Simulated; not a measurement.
# Ni5Eu, PBE +U: a self-consistent calculation at fixed positions

Program: an electronic-structure code (development build), plane waves with its own PAW datasets. The cell matches entry 1525029 of the Crystallography Open Database, at 0.962 times its volume per atom.

## Input

Lengths are in Å, energies in eV and positions fractional. Keys for the starting density, mixing and convergence are left out.

```yaml
crystal:
  lattice:
    - [4.84177164, 0.0, 0.0]
    - [-2.42088582, 4.19309269, 0.0]
    - [0.0, 0.0, 3.89710794]
  atoms:
    - { symbol: Ni, position: [0.5, 0.0, 0.5], spin: 2.0 }
    - { symbol: Ni, position: [0.5, 0.5, 0.5], spin: -2.0 }
    - { symbol: Ni, position: [0.0, 0.5, 0.5], spin: 2.0 }
    - { symbol: Eu, position: [0.0, 0.0, 0.0], spin: -7.0 }
    - { symbol: Ni, position: [0.3333, 0.6667, 0.0], spin: 2.0 }
    - { symbol: Ni, position: [0.6666, 0.3333, 0.0], spin: -2.0 }
kpoints:
  mp_grid: { grid: [4, 4, 5], shift: [0.0, 0.0, 0.0] }
magnetization:
  spin_polarized: true
scf:
  occupations: { method: tetrahedron }
hamiltonian:
  pseudopotentials: { kind: paw }
  xc: pbe
  hubbard:
    projectors: all-electron-ortho-atomic
    sites:
      - { species: Eu, l: f, u_eff: 2.69 }
      - { species: Ni, l: d, u_eff: 3.27 }
basis:
  ecutwfc: 420
```

## Result

- Free energy: -37957.6996 eV per cell, -6326.2833 eV per atom (its zero depends on the PAW datasets)
- Valence electrons: 107
- k-points at the start of the run: 42 (the crystal's symmetry wasn't imposed)
- Spin: collinear
- Total spin moment of the cell: about -4.8 μB

Electrons near each atom are the smooth valence density's integral over a sphere (radii in Å: Ni 1.38, Eu 1.40). The spheres may overlap, only waves up to 11 Å⁻¹ are summed, and the values aren't ionic charges. The spin moments are the program's own, from other spheres that don't overlap.

| Atom | Electrons | Spin moment, μB |
|---|---|---|
| Ni 1 | 18.01 | 0.53 |
| Ni 2 | 18.01 | 0.53 |
| Ni 3 | 18.01 | 0.53 |
| Eu 4 | 14.99 | -6.66 |
| Ni 5 | 18.00 | 0.46 |
| Ni 6 | 18.00 | 0.46 |

Long-wave Fourier components of the smooth valence density, as its integral over the cell times exp(-iG·r), in electrons:

| h k l | d, Å | Re | Im |
|---|---|---|---|
| 1 0 0 | 4.193 | -18.6 | 0.00 |
| 1 -1 0 | 4.193 | -18.6 | 0.00 |
| 0 1 0 | 4.193 | -18.6 | 0.00 |
| 0 0 1 | 3.897 | -3.22 | 0.00 |
| 1 0 1 | 2.855 | 9.29 | 0.00 |
| 1 0 -1 | 2.855 | 9.29 | 0.00 |
| 1 -1 1 | 2.855 | 9.29 | 0.00 |
| 1 -1 -1 | 2.855 | 9.29 | 0.00 |
| 0 1 1 | 2.855 | 9.30 | 0.00 |
| 0 1 -1 | 2.855 | 9.30 | 0.00 |
| 2 -1 0 | 2.421 | 19.8 | 0.02 |
| 1 1 0 | 2.421 | 19.8 | 0.01 |
| 1 -2 0 | 2.421 | 19.8 | 0.01 |
| 2 0 0 | 2.096 | 28.2 | -0.01 |

This state isn't known to be the ground state.
